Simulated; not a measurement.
# Cr2Cl2O2, PBE0: a self-consistent calculation at fixed positions

Program: an electronic-structure code (development build), plane waves with its own PAW datasets. The cell is a known structure type with other elements put in, at an estimated volume. It was generated, and needn't be a real material.

## Input

Lengths are in Å, energies in eV and positions fractional. Keys for the starting density, mixing and convergence are left out.

```yaml
crystal:
  lattice:
    - [3.737233, 0.0, 0.0]
    - [0.0, 7.623956, 0.0]
    - [0.0, 0.0, 3.288765]
  atoms:
    - { symbol: Cr, position: [0.0, 0.097, 0.5], spin: 3.0 }
    - { symbol: Cr, position: [0.5, 0.903, 0.0], spin: -3.0 }
    - { symbol: Cl, position: [0.0, 0.305, 0.0] }
    - { symbol: Cl, position: [0.5, 0.695, 0.5] }
    - { symbol: O, position: [0.0, 0.917, 0.0] }
    - { symbol: O, position: [0.5, 0.083, 0.5] }
kpoints:
  mp_grid: { grid: [5, 3, 6], shift: [0, 0, 0] }
magnetization:
  spin_polarized: true
scf:
  occupations: { method: fermi_dirac }
hamiltonian:
  pseudopotentials: { kind: paw }
  xc: pbe0
basis:
  ecutwfc: 420
```

## Result

- Free energy: -10054.6841 eV per cell, -1675.7807 eV per atom (its zero depends on the PAW datasets)
- Energy extrapolated to zero smearing: -10054.6841 eV per cell
- Valence electrons: 54
- k-points at the start of the run: 24
- Spin: collinear
- Total spin moment of the cell: about 0.0 μB

Electrons near each atom are the smooth valence density's integral over a sphere (radii in Å: Cr 1.40, Cl 1.28, O 0.95). The spheres may overlap, only waves up to 11 Å⁻¹ are summed, and the values aren't ionic charges. The spin moments are the program's own, from other spheres that don't overlap.

| Atom | Electrons | Spin moment, μB |
|---|---|---|
| Cr 1 | 14.05 | 2.33 |
| Cr 2 | 14.05 | -2.33 |
| Cl 3 | 6.33 | -0.02 |
| Cl 4 | 6.33 | 0.02 |
| O 5 | 5.83 | -0.07 |
| O 6 | 5.83 | 0.07 |

Long-wave Fourier components of the smooth valence density, as its integral over the cell times exp(-iG·r), in electrons:

| h k l | d, Å | Re | Im |
|---|---|---|---|
| 0 1 0 | 7.624 | 26.8 | 0.00 |
| 0 2 0 | 3.812 | 5.18 | 0.00 |
| 1 1 0 | 3.356 | 0.00 | -14.0 |
| 1 -1 0 | 3.356 | 0.00 | 14.0 |
| 0 1 1 | 3.020 | 0.00 | 8.40 |
| 0 1 -1 | 3.020 | 0.00 | 8.40 |
| 1 2 0 | 2.669 | 0.00 | -5.37 |
| 1 -2 0 | 2.669 | 0.00 | 5.37 |
| 0 3 0 | 2.541 | 0.33 | 0.00 |
| 0 2 1 | 2.490 | 0.00 | 25.2 |
| 0 2 -1 | 2.490 | 0.00 | 25.2 |
| 1 0 1 | 2.469 | -3.31 | 0.00 |
| 1 0 -1 | 2.469 | -3.31 | 0.00 |
| 1 1 1 | 2.349 | -7.69 | 0.00 |

This state isn't known to be the ground state. A hybrid can settle in a wrong state on a partly filled d or f shell, so these values are doubtful.
